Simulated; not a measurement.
# Y4Cr2Si4C2, PBE: a self-consistent calculation at fixed positions

Program: an electronic-structure code (development build), plane waves with its own PAW datasets. The cell is a known structure type with other elements put in, then strained and with its atoms displaced. It was generated, and needn't be a real material.

## Input

Lengths are in Å, energies in eV and positions fractional. Keys for the starting density, mixing and convergence are left out.

```yaml
crystal:
  lattice:
    - [6.895251, 0.004079, -0.015979]
    - [0.004079, 6.907924, -0.016015]
    - [-0.009644, -0.009666, 4.213002]
  atoms:
    - { symbol: "Y", position: [0.168143, 0.670493, 0.45006] }
    - { symbol: "Y", position: [0.297522, 0.181653, 0.467569] }
    - { symbol: "Y", position: [0.821757, 0.321993, 0.489962] }
    - { symbol: "Y", position: [0.665438, 0.82903, 0.520122] }
    - { symbol: Cr, position: [0.971289, 0.018135, 0.00496] }
    - { symbol: Cr, position: [0.511116, 0.527914, 0.003069] }
    - { symbol: Si, position: [0.629433, 0.132535, 0.97088] }
    - { symbol: Si, position: [0.866575, 0.645957, 0.989349] }
    - { symbol: Si, position: [0.389606, 0.904039, 0.02706] }
    - { symbol: Si, position: [0.14034, 0.375356, 0.992898] }
    - { symbol: C, position: [0.99608, 0.993916, 0.486845] }
    - { symbol: C, position: [0.485927, 0.511267, 0.511874] }
kpoints:
  mp_grid: { grid: [3, 3, 4], shift: [0.0, 0.5, 0.5] }
magnetization:
  spin_polarized: false
scf:
  occupations: { method: gaussian, width: 0.0316 }
  lower_state_search: "off"
hamiltonian:
  pseudopotentials: { kind: paw }
  xc: pbe
basis:
  ecutwfc: 420
```

## Result

- Free energy: -25200.1854 eV per cell, -2100.0155 eV per atom (its zero depends on the PAW datasets)
- Energy extrapolated to zero smearing: -25200.1835 eV per cell
- Valence electrons: 96
- k-points at the start of the run: 18
- Spin: not polarised

Electrons near each atom are the smooth valence density's integral over a sphere (radii in Å: Y 1.40, Cr 1.40, Si 1.40, C 1.06). The spheres may overlap, only waves up to 11 Å⁻¹ are summed, and the values aren't ionic charges.

| Atom | Electrons |
|---|---|
| Y 1 | 9.04 |
| Y 2 | 9.11 |
| Y 3 | 9.02 |
| Y 4 | 9.11 |
| Cr 5 | 13.49 |
| Cr 6 | 13.43 |
| Si 7 | 3.56 |
| Si 8 | 3.42 |
| Si 9 | 3.50 |
| Si 10 | 3.44 |
| C 11 | 3.66 |
| C 12 | 3.62 |

Long-wave Fourier components of the smooth valence density, as its integral over the cell times exp(-iG·r), in electrons:

| h k l | d, Å | Re | Im |
|---|---|---|---|
| 0 1 0 | 6.908 | 0.48 | 0.44 |
| 1 0 0 | 6.895 | 0.53 | 2.57 |
| 1 1 0 | 4.883 | 17.6 | -2.13 |
| 1 -1 0 | 4.877 | 19.5 | 6.37 |
| 0 0 1 | 4.213 | -3.76 | -3.64 |
| 0 1 -1 | 3.604 | 0.62 | 0.45 |
| 1 0 -1 | 3.602 | 2.59 | 4.63 |
| 0 1 1 | 3.590 | 0.24 | 0.94 |
| 1 0 1 | 3.588 | -4.78 | 1.36 |
| 0 2 0 | 3.454 | 10.5 | -5.90 |
| 2 0 0 | 3.448 | 9.69 | 0.41 |
| 1 1 -1 | 3.200 | 15.5 | 0.45 |
| 1 -1 -1 | 3.188 | 17.1 | 1.21 |
| 1 -1 1 | 3.188 | 14.5 | 3.50 |

This state isn't known to be the ground state.
